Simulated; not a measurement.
# MnPtSb, PBE: a self-consistent calculation at fixed positions

Program: an electronic-structure code (development build), plane waves with its own PAW datasets. The cell is a known structure type with other elements put in, at an estimated volume. It was generated, and needn't be a real material.

## Input

Lengths are in Å, energies in eV and positions fractional. Keys for the starting density, mixing and convergence are left out.

```yaml
crystal:
  lattice:
    - [0.0, 3.089179, 3.089179]
    - [3.089179, 0.0, 3.089179]
    - [3.089179, 3.089179, 0.0]
  atoms:
    - { symbol: Mn, position: [0.5, 0.5, 0.5] }
    - { symbol: Pt, position: [0.25, 0.25, 0.25] }
    - { symbol: Sb, position: [0.0, 0.0, 0.0] }
kpoints:
  mp_grid: { grid: [5, 5, 5], shift: [0.0, 0.0, 0.0] }
magnetization:
  spin_polarized: false
scf:
  occupations: { method: fermi_dirac }
  lower_state_search: "off"
hamiltonian:
  pseudopotentials: { kind: paw }
  xc: pbe
basis:
  ecutwfc: 420
```

## Result

- Free energy: -22905.4311 eV per cell, -7635.1437 eV per atom (its zero depends on the PAW datasets)
- Energy extrapolated to zero smearing: -22905.2811 eV per cell
- Valence electrons: 48
- k-points at the start of the run: 10
- Spin: not polarised

Electrons near each atom are the smooth valence density's integral over a sphere (radii in Å: Mn 1.40, Pt 1.40, Sb 1.40). The spheres may overlap, only waves up to 11 Å⁻¹ are summed, and the values aren't ionic charges.

| Atom | Electrons |
|---|---|
| Mn 1 | 14.30 |
| Pt 2 | 17.17 |
| Sb 3 | 13.21 |

Long-wave Fourier components of the smooth valence density, as its integral over the cell times exp(-iG·r), in electrons:

| h k l | d, Å | Re | Im |
|---|---|---|---|
| 0 0 1 | 3.567 | -1.37 | -12.5 |
| 0 1 0 | 3.567 | -1.37 | -12.5 |
| 1 0 0 | 3.567 | -1.37 | -12.5 |
| 1 1 1 | 3.567 | -1.37 | 12.5 |
| 0 1 1 | 3.089 | 8.49 | 0.00 |
| 1 0 1 | 3.089 | 8.49 | 0.00 |
| 1 1 0 | 3.089 | 8.49 | 0.00 |
| 0 1 -1 | 2.184 | 22.0 | 0.00 |
| 1 0 -1 | 2.184 | 22.0 | 0.00 |
| 1 1 2 | 2.184 | 22.0 | 0.00 |
| 1 2 1 | 2.184 | 22.0 | 0.00 |
| 1 -1 0 | 2.184 | 22.0 | 0.00 |
| 2 1 1 | 2.184 | 22.0 | 0.00 |
| 0 1 2 | 1.863 | -1.63 | 5.46 |

This state isn't known to be the ground state.
